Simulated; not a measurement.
# Ba2CoO6W, r2SCAN: a self-consistent calculation at fixed positions

Program: an electronic-structure code (development build), plane waves with its own PAW datasets. The cell matches entry 4031514 of the Crystallography Open Database, at 0.968 times its volume per atom.

## Input

Lengths are in Å, energies in eV and positions fractional. Keys for the starting density, mixing and convergence are left out.

```yaml
crystal:
  lattice:
    - [0.0, 4.00960291, 4.00960291]
    - [4.00960291, 0.0, 4.00960291]
    - [4.00960291, 4.00960291, 0.0]
  atoms:
    - { symbol: Ba, position: [0.25, 0.25, 0.25] }
    - { symbol: Ba, position: [0.75, 0.75, 0.75] }
    - { symbol: Co, position: [0.0, 0.0, 0.0] }
    - { symbol: O, position: [0.7375, 0.2625, 0.2625] }
    - { symbol: O, position: [0.2625, 0.7375, 0.2625] }
    - { symbol: O, position: [0.2625, 0.7375, 0.7375] }
    - { symbol: O, position: [0.7375, 0.2625, 0.7375] }
    - { symbol: O, position: [0.2625, 0.2625, 0.7375] }
    - { symbol: O, position: [0.7375, 0.7375, 0.2625] }
    - { symbol: W, position: [0.5, 0.5, 0.5] }
kpoints:
  mp_grid: { grid: [4, 4, 4], shift: [0.0, 0.0, 0.0] }
magnetization:
  spin_polarized: false
scf:
  occupations: { method: fermi_dirac }
  lower_state_search: "off"
hamiltonian:
  pseudopotentials: { kind: paw }
  xc: r2scan
basis:
  ecutwfc: 500
```

## Result

- Free energy: -30878.3687 eV per cell, -3087.8369 eV per atom (its zero depends on the PAW datasets)
- Energy extrapolated to zero smearing: -30878.2974 eV per cell
- Valence electrons: 87
- k-points at the start of the run: 8
- Spin: not polarised

Electrons near each atom are the smooth valence density's integral over a sphere (radii in Å: Ba 1.40, Co 1.39, O 0.95, W 1.40). The spheres may overlap, only waves up to 11 Å⁻¹ are summed, and the values aren't ionic charges.

| Atom | Electrons |
|---|---|
| Ba 1 | 7.40 |
| Ba 2 | 7.40 |
| Co 3 | 16.53 |
| O 4 | 5.79 |
| O 5 | 5.79 |
| O 6 | 5.79 |
| O 7 | 5.79 |
| O 8 | 5.79 |
| O 9 | 5.79 |
| W 10 | 13.67 |

Long-wave Fourier components of the smooth valence density, as its integral over the cell times exp(-iG·r), in electrons:

| h k l | d, Å | Re | Im |
|---|---|---|---|
| 0 0 1 | 4.630 | 2.00 | 0.00 |
| 0 1 0 | 4.630 | 2.00 | 0.00 |
| 1 0 0 | 4.630 | 2.00 | 0.00 |
| 1 1 1 | 4.630 | 2.00 | 0.00 |
| 0 1 1 | 4.010 | 23.2 | 0.00 |
| 1 0 1 | 4.010 | 23.2 | 0.00 |
| 1 1 0 | 4.010 | 23.2 | 0.00 |
| 0 1 -1 | 2.835 | 16.4 | 0.00 |
| 1 0 -1 | 2.835 | 16.4 | 0.00 |
| 1 1 2 | 2.835 | 16.4 | 0.00 |
| 1 2 1 | 2.835 | 16.4 | 0.00 |
| 1 -1 0 | 2.835 | 16.4 | 0.00 |
| 2 1 1 | 2.835 | 16.4 | 0.00 |
| 0 1 2 | 2.418 | 6.26 | 0.00 |

This state isn't known to be the ground state.
